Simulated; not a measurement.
# Se6Tl3Ni6, a composed functional: a self-consistent calculation at fixed positions

Program: an electronic-structure code (development build), plane waves with its own PAW datasets. The cell is a slab in vacuum. It was generated, and needn't be a real material.

## Input

Lengths are in Å, energies in eV and positions fractional. Keys for the starting density, mixing and convergence are left out.

```yaml
crystal:
  lattice:
    - [7.456743, 0.0, 0.0]
    - [1.233035, 3.743042, 0.0]
    - [0.0, 0.0, 24.055728]
  atoms:
    - { symbol: Se, position: [0.176891, 0.392499, 0.086292] }
    - { symbol: Se, position: [0.001789, 0.434374, 0.241731] }
    - { symbol: Se, position: [0.820453, 0.528903, 0.403508] }
    - { symbol: Se, position: [0.690563, 0.670922, 0.043288] }
    - { symbol: Se, position: [0.521208, 0.640628, 0.200099] }
    - { symbol: Se, position: [0.34767, 0.791726, 0.347432] }
    - { symbol: Tl, position: [0.846546, 0.031908, 0.138006] }
    - { symbol: Tl, position: [0.651592, 0.106551, 0.296358] }
    - { symbol: Tl, position: [0.508682, 0.262012, 0.467112] }
    - { symbol: Ni, position: [0.368808, 0.864524, 0.096303] }
    - { symbol: Ni, position: [0.186954, 0.890981, 0.245422] }
    - { symbol: Ni, position: [0.029525, 0.900359, 0.408239] }
    - { symbol: Ni, position: [0.496571, 0.206294, 0.020596] }
    - { symbol: Ni, position: [0.299991, 0.36517, 0.185377] }
    - { symbol: Ni, position: [0.123035, 0.37577, 0.336932] }
kpoints:
  mp_grid: { grid: [3, 5, 1], shift: [0.0, 0.0, 0.0] }
magnetization:
  spin_polarized: false
scf:
  occupations: { method: methfessel_paxton, width: 0.0292 }
  lower_state_search: "off"
hamiltonian:
  pseudopotentials: { kind: paw }
  xc: { exchange: b88, correlation: lyp }
basis:
  ecutwfc: 420
```

## Result

- Free energy: -102387.1896 eV per cell, -6825.8126 eV per atom (its zero depends on the PAW datasets)
- Energy extrapolated to zero smearing: -102387.1891 eV per cell
- Valence electrons: 243
- k-points at the start of the run: 8
- Spin: not polarised

Electrons near each atom are the smooth valence density's integral over a sphere (radii in Å: Se 1.40, Tl 1.40, Ni 1.38). The spheres may overlap, only waves up to 11 Å⁻¹ are summed, and the values aren't ionic charges.

| Atom | Electrons |
|---|---|
| Se 1 | 15.11 |
| Se 2 | 15.19 |
| Se 3 | 14.95 |
| Se 4 | 14.98 |
| Se 5 | 15.02 |
| Se 6 | 14.96 |
| Tl 7 | 11.19 |
| Tl 8 | 11.20 |
| Tl 9 | 11.11 |
| Ni 10 | 17.57 |
| Ni 11 | 17.69 |
| Ni 12 | 17.30 |
| Ni 13 | 17.33 |
| Ni 14 | 17.58 |
| Ni 15 | 17.43 |

Long-wave Fourier components of the smooth valence density, as the integral over the cell of the density times exp(-iG·r), in electrons:

| h k l | d, Å | Re | Im |
|---|---|---|---|
| 0 0 1 | 24.056 | 20.3 | -162 |
| 0 0 2 | 12.028 | -15.8 | -6.73 |
| 0 0 3 | 8.019 | 16.7 | -44.4 |
| 1 0 0 | 7.082 | -10.5 | -36.8 |
| 1 0 1 | 6.794 | -72.0 | -15.5 |
| 1 0 -1 | 6.794 | 2.01 | 0.78 |
| 1 0 2 | 6.103 | -38.2 | 61.9 |
| 1 0 -2 | 6.103 | -15.0 | -1.74 |
| 0 0 4 | 6.014 | -6.61 | -8.08 |
| 1 0 3 | 5.308 | 13.0 | 8.97 |
| 1 0 -3 | 5.308 | -5.84 | 2.14 |
| 0 0 5 | 4.811 | 24.0 | -30.1 |
| 1 0 4 | 4.584 | -34.3 | 22.4 |
| 1 0 -4 | 4.584 | -15.9 | 0.10 |

This state isn't known to be the ground state. Spin polarisation was switched off, and a magnetic state may lie much lower.
